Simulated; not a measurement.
# Cu4S6Sn2, PBE: a self-consistent calculation at fixed positions

Program: an electronic-structure code (development build), plane waves with its own PAW datasets. The cell matches entry 1526187 of the Crystallography Open Database, at 1.020 times its volume per atom.

## Input

Lengths are in Å, energies in eV and positions fractional. Keys for the starting density, mixing and convergence are left out.

```yaml
crystal:
  lattice:
    - [3.34912707, 5.80773771, 0.0]
    - [3.34912707, -5.80773771, 0.0]
    - [2.22781134, 0.0, -6.32973437]
  atoms:
    - { symbol: Cu, position: [0.243, 0.7304, 0.5016], spin: 1.0 }
    - { symbol: Cu, position: [0.7304, 0.243, 0.0016], spin: 1.0 }
    - { symbol: Cu, position: [0.3872, 0.5622, 0.0181], spin: 1.0 }
    - { symbol: Cu, position: [0.5622, 0.3872, 0.5181], spin: 1.0 }
    - { symbol: S, position: [0.7767, 0.9323, 0.8877] }
    - { symbol: S, position: [0.9323, 0.7767, 0.3877] }
    - { symbol: S, position: [0.5968, 0.121, 0.3821] }
    - { symbol: S, position: [0.121, 0.5968, 0.8821] }
    - { symbol: S, position: [0.4684, 0.2874, 0.8815] }
    - { symbol: S, position: [0.2874, 0.4684, 0.3815] }
    - { symbol: Sn, position: [0.0898, 0.9102, 0.0] }
    - { symbol: Sn, position: [0.9102, 0.0898, 0.5] }
kpoints:
  mp_grid: { grid: [3, 3, 3], shift: [0.5, 0.5, 0.5] }
magnetization:
  spin_polarized: true
scf:
  occupations: { method: fermi_dirac, width: 0.1295 }
hamiltonian:
  pseudopotentials: { kind: paw }
  xc: pbe
total_charge: -1
basis:
  ecutwfc: 420
```

## Result

- Free energy: -43956.0676 eV per cell, -3663.0056 eV per atom (its zero depends on the PAW datasets)
- Energy extrapolated to zero smearing: -43955.9749 eV per cell
- Valence electrons: 141
- k-points at the start of the run: 10
- Spin: collinear, with every site's spin moment under 0.01 μB

Electrons near each atom are the smooth valence density's integral over a sphere (radii in Å: Cu 1.40, S 1.32, Sn 1.40). The spheres may overlap, only waves up to 11 Å⁻¹ are summed, and the values aren't ionic charges.

| Atom | Electrons |
|---|---|
| Cu 1 | 18.73 |
| Cu 2 | 18.73 |
| Cu 3 | 18.74 |
| Cu 4 | 18.74 |
| S 5 | 5.48 |
| S 6 | 5.48 |
| S 7 | 5.49 |
| S 8 | 5.49 |
| S 9 | 5.55 |
| S 10 | 5.55 |
| Sn 11 | 12.48 |
| Sn 12 | 12.48 |

Long-wave Fourier components of the smooth valence density, as its integral over the cell times exp(-iG·r), in electrons:

| h k l | d, Å | Re | Im |
|---|---|---|---|
| 1 -1 0 | 5.808 | -9.21 | 0.00 |
| 0 1 0 | 5.550 | -12.4 | -4.33 |
| 1 0 0 | 5.550 | -12.4 | -4.33 |
| 0 1 1 | 4.950 | 1.73 | -4.99 |
| 1 0 1 | 4.950 | -1.73 | 4.99 |
| 1 -1 1 | 4.279 | 3.13 | 8.55 |
| 1 -1 -1 | 4.279 | -3.13 | 8.55 |
| 0 1 -1 | 3.675 | -1.75 | -5.50 |
| 1 0 -1 | 3.675 | 1.75 | 5.50 |
| 1 -2 0 | 3.301 | 5.70 | -2.84 |
| 2 -1 0 | 3.301 | 5.70 | 2.84 |
| 1 0 2 | 3.177 | -12.4 | 1.33 |
| 0 1 2 | 3.177 | -12.4 | 1.33 |
| 0 0 2 | 3.165 | 77.7 | 9.81 |

This state isn't known to be the ground state.
